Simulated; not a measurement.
# VMn, a composed functional: a self-consistent calculation at fixed positions

Program: an electronic-structure code (development build), plane waves with its own PAW datasets. The cell is a known structure type with other elements put in, at an estimated volume. It was generated, and needn't be a real material.

## Input

Lengths are in Å, energies in eV and positions fractional. Keys for the starting density, mixing and convergence are left out.

```yaml
crystal:
  lattice:
    - [2.955926, 0.0, 0.0]
    - [0.0, 2.955926, 0.0]
    - [0.0, 0.0, 3.138663]
  atoms:
    - { symbol: V, position: [0.5, 0.5, 0.5], spin: 2.0 }
    - { symbol: Mn, position: [0.0, 0.0, 0.0], spin: 4.5 }
kpoints:
  mp_grid: { grid: [6, 6, 6], shift: [0, 0, 0] }
magnetization:
  spin_polarized: true
scf:
  occupations: { method: gaussian, width: 0.1069 }
hamiltonian:
  pseudopotentials: { kind: paw }
  xc:
    exchange: pbe
    correlation: pbe
    exx: { coeff: 0.329, omega: 0.113 }
basis:
  ecutwfc: 420
```

## Result

- Free energy: -6809.1769 eV per cell, -3404.5884 eV per atom (its zero depends on the PAW datasets)
- Energy extrapolated to zero smearing: -6809.1762 eV per cell
- Valence electrons: 28
- k-points at the start of the run: 40
- Spin: collinear
- Total spin moment of the cell: about 0.0 μB

Electrons near each atom are the smooth valence density's integral over a sphere (radii in Å: V 1.40, Mn 1.40). The spheres may overlap, only waves up to 11 Å⁻¹ are summed, and the values aren't ionic charges. The spin moments are the program's own, from other spheres that don't overlap.

| Atom | Electrons | Spin moment, μB |
|---|---|---|
| V 1 | 12.41 | -2.75 |
| Mn 2 | 14.59 | 3.61 |

Long-wave Fourier components of the smooth valence density, as the integral over the cell of the density times exp(-iG·r), in electrons:

| h k l | d, Å | Re | Im |
|---|---|---|---|
| 0 0 1 | 3.139 | 2.03 | 0.00 |
| 0 1 0 | 2.956 | 2.00 | 0.00 |
| 1 0 0 | 2.956 | 2.00 | 0.00 |
| 0 1 1 | 2.152 | 14.2 | 0.00 |
| 0 1 -1 | 2.152 | 14.2 | 0.00 |
| 1 0 1 | 2.152 | 14.2 | 0.00 |
| 1 0 -1 | 2.152 | 14.2 | 0.00 |
| 1 1 0 | 2.090 | 13.8 | 0.00 |
| 1 -1 0 | 2.090 | 13.8 | 0.00 |
| 1 1 1 | 1.740 | 1.62 | 0.00 |
| 1 1 -1 | 1.740 | 1.62 | 0.00 |
| 1 -1 1 | 1.740 | 1.62 | 0.00 |
| 1 -1 -1 | 1.740 | 1.62 | 0.00 |
| 0 0 2 | 1.569 | 9.65 | 0.00 |

This state isn't known to be the ground state.
